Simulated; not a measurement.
# Ga2MnCoSn4Sb4, PBE: a self-consistent calculation at fixed positions

Program: an electronic-structure code (development build), plane waves with its own PAW datasets. The cell is a stack of two films. It was generated, and needn't be a real material.

## Input

Lengths are in Å, energies in eV and positions fractional. Keys for the starting density, mixing and convergence are left out.

```yaml
crystal:
  lattice:
    - [3.693993, -0.061636, 0.074565]
    - [-1.056835, 3.53623, -0.073203]
    - [0.331135, -0.253887, 16.745109]
  atoms:
    - { symbol: Ga, position: [0.988554, 0.676285, 0.130303] }
    - { symbol: Ga, position: [0.644892, 0.995768, 0.025668] }
    - { symbol: Mn, position: [0.295868, 0.34522, 0.079844] }
    - { symbol: Co, position: [0.61641, 0.987846, 0.183595] }
    - { symbol: Sn, position: [0.992729, 0.829739, 0.380578] }
    - { symbol: Sn, position: [0.99526, 0.801114, 0.569231] }
    - { symbol: Sn, position: [0.985949, 0.80769, 0.747432] }
    - { symbol: Sn, position: [0.006394, 0.816474, 0.941006] }
    - { symbol: Sb, position: [0.516459, 0.321958, 0.287261] }
    - { symbol: Sb, position: [0.487511, 0.313402, 0.47241] }
    - { symbol: Sb, position: [0.507296, 0.315635, 0.661042] }
    - { symbol: Sb, position: [0.497433, 0.338099, 0.847742] }
kpoints:
  mp_grid: { grid: [5, 5, 1], shift: [0.0, 0.0, 0.5] }
magnetization:
  spin_polarized: false
scf:
  occupations: { method: fermi_dirac }
  lower_state_search: "off"
hamiltonian:
  pseudopotentials: { kind: paw }
  xc: pbe
basis:
  ecutwfc: 420
```

## Result

- Free energy: -66611.4464 eV per cell, -5550.9539 eV per atom (its zero depends on the PAW datasets)
- Energy extrapolated to zero smearing: -66611.2944 eV per cell
- Valence electrons: 174
- k-points at the start of the run: 13
- Spin: not polarised

Electrons near each atom are the smooth valence density's integral over a sphere (radii in Å: Ga 1.40, Mn 1.40, Co 1.39, Sn 1.40, Sb 1.40). The spheres may overlap, only waves up to 11 Å⁻¹ are summed, and the values aren't ionic charges.

| Atom | Electrons |
|---|---|
| Ga 1 | 12.85 |
| Ga 2 | 12.92 |
| Mn 3 | 15.11 |
| Co 4 | 17.15 |
| Sn 5 | 12.57 |
| Sn 6 | 12.58 |
| Sn 7 | 12.61 |
| Sn 8 | 12.75 |
| Sb 9 | 13.46 |
| Sb 10 | 13.43 |
| Sb 11 | 13.52 |
| Sb 12 | 13.38 |

Long-wave Fourier components of the smooth valence density, as its integral over the cell times exp(-iG·r), in electrons:

| h k l | d, Å | Re | Im |
|---|---|---|---|
| 0 0 1 | 16.730 | 14.1 | -11.2 |
| 0 0 2 | 8.365 | 3.33 | -17.5 |
| 0 0 3 | 5.577 | -4.99 | -12.1 |
| 0 0 4 | 4.182 | -9.69 | 0.41 |
| 1 0 0 | 3.521 | -12.7 | 8.27 |
| 0 1 0 | 3.517 | 9.40 | -1.38 |
| 1 0 1 | 3.466 | 3.67 | 10.9 |
| 0 1 -1 | 3.462 | 10.5 | 11.0 |
| 1 0 -1 | 3.425 | -6.04 | -7.81 |
| 0 1 1 | 3.422 | 5.45 | -4.21 |
| 0 0 5 | 3.346 | -4.89 | 0.80 |
| 1 0 2 | 3.280 | 10.7 | -4.99 |
| 0 1 -2 | 3.276 | 0.50 | 6.98 |
| 1 0 -2 | 3.211 | 8.36 | -8.98 |

This state isn't known to be the ground state.
